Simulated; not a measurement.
# Cl6CdTi, PBE: a self-consistent calculation at fixed positions

Program: an electronic-structure code (development build), plane waves with its own PAW datasets. The cell is a known structure type with other elements put in, then strained and with its atoms displaced. It was generated, and needn't be a real material.

## Input

Lengths are in Å, energies in eV and positions fractional. Keys for the starting density, mixing and convergence are left out.

```yaml
crystal:
  lattice:
    - [6.74617, 0.029963, -0.12914]
    - [-3.347136, 5.795831, 0.065176]
    - [-3.478397, 1.922574, 6.114398]
  atoms:
    - { symbol: Cl, position: [0.37227, 0.948706, 0.205862] }
    - { symbol: Cl, position: [0.016736, 0.22982, 0.164979] }
    - { symbol: Cl, position: [0.841348, 0.619985, 0.206654] }
    - { symbol: Cl, position: [0.618963, 0.05802, 0.775236] }
    - { symbol: Cl, position: [0.948682, 0.780111, 0.782476] }
    - { symbol: Cl, position: [0.225059, 0.343919, 0.793754] }
    - { symbol: Cd, position: [0.027646, 0.013533, 0.016313] }
    - { symbol: Ti, position: [0.512268, 0.497586, 0.48752] }
kpoints:
  mp_grid: { grid: [3, 3, 3], shift: [0.5, 0.0, 0.0] }
magnetization:
  spin_polarized: false
scf:
  occupations: { method: fermi_dirac }
  lower_state_search: "off"
hamiltonian:
  pseudopotentials: { kind: paw }
  xc: pbe
basis:
  ecutwfc: 420
```

## Result

- Free energy: -17232.5280 eV per cell, -2154.0660 eV per atom (its zero depends on the PAW datasets)
- Energy extrapolated to zero smearing: -17232.4136 eV per cell
- Valence electrons: 74
- k-points at the start of the run: 14
- Spin: not polarised

Electrons near each atom are the smooth valence density's integral over a sphere (radii in Å: Cl 1.28, Cd 1.40, Ti 1.40). The spheres may overlap, only waves up to 11 Å⁻¹ are summed, and the values aren't ionic charges.

| Atom | Electrons |
|---|---|
| Cl 1 | 6.27 |
| Cl 2 | 6.24 |
| Cl 3 | 6.16 |
| Cl 4 | 6.11 |
| Cl 5 | 6.09 |
| Cl 6 | 6.21 |
| Cd 7 | 19.39 |
| Ti 8 | 9.99 |

Long-wave Fourier components of the smooth valence density, as its integral over the cell times exp(-iG·r), in electrons:

| h k l | d, Å | Re | Im |
|---|---|---|---|
| 0 0 1 | 6.046 | 17.7 | -1.68 |
| 1 -1 -1 | 5.586 | 12.5 | -1.48 |
| 0 1 0 | 5.533 | 12.9 | -2.76 |
| 1 0 0 | 5.519 | 14.5 | -2.10 |
| 1 0 -1 | 4.994 | 29.1 | -1.31 |
| 0 1 1 | 4.894 | 28.0 | -2.69 |
| 1 -1 0 | 4.820 | 24.6 | -3.92 |
| 1 -1 -2 | 3.633 | 23.9 | 0.57 |
| 0 1 -1 | 3.574 | 21.9 | -2.62 |
| 1 0 1 | 3.530 | 24.3 | -6.12 |
| 1 1 0 | 3.372 | 9.95 | -3.51 |
| 2 -1 -1 | 3.371 | 11.2 | -5.16 |
| 1 -2 -1 | 3.346 | 11.1 | 1.42 |
| 1 0 -2 | 3.130 | 3.55 | 3.65 |

This state isn't known to be the ground state.
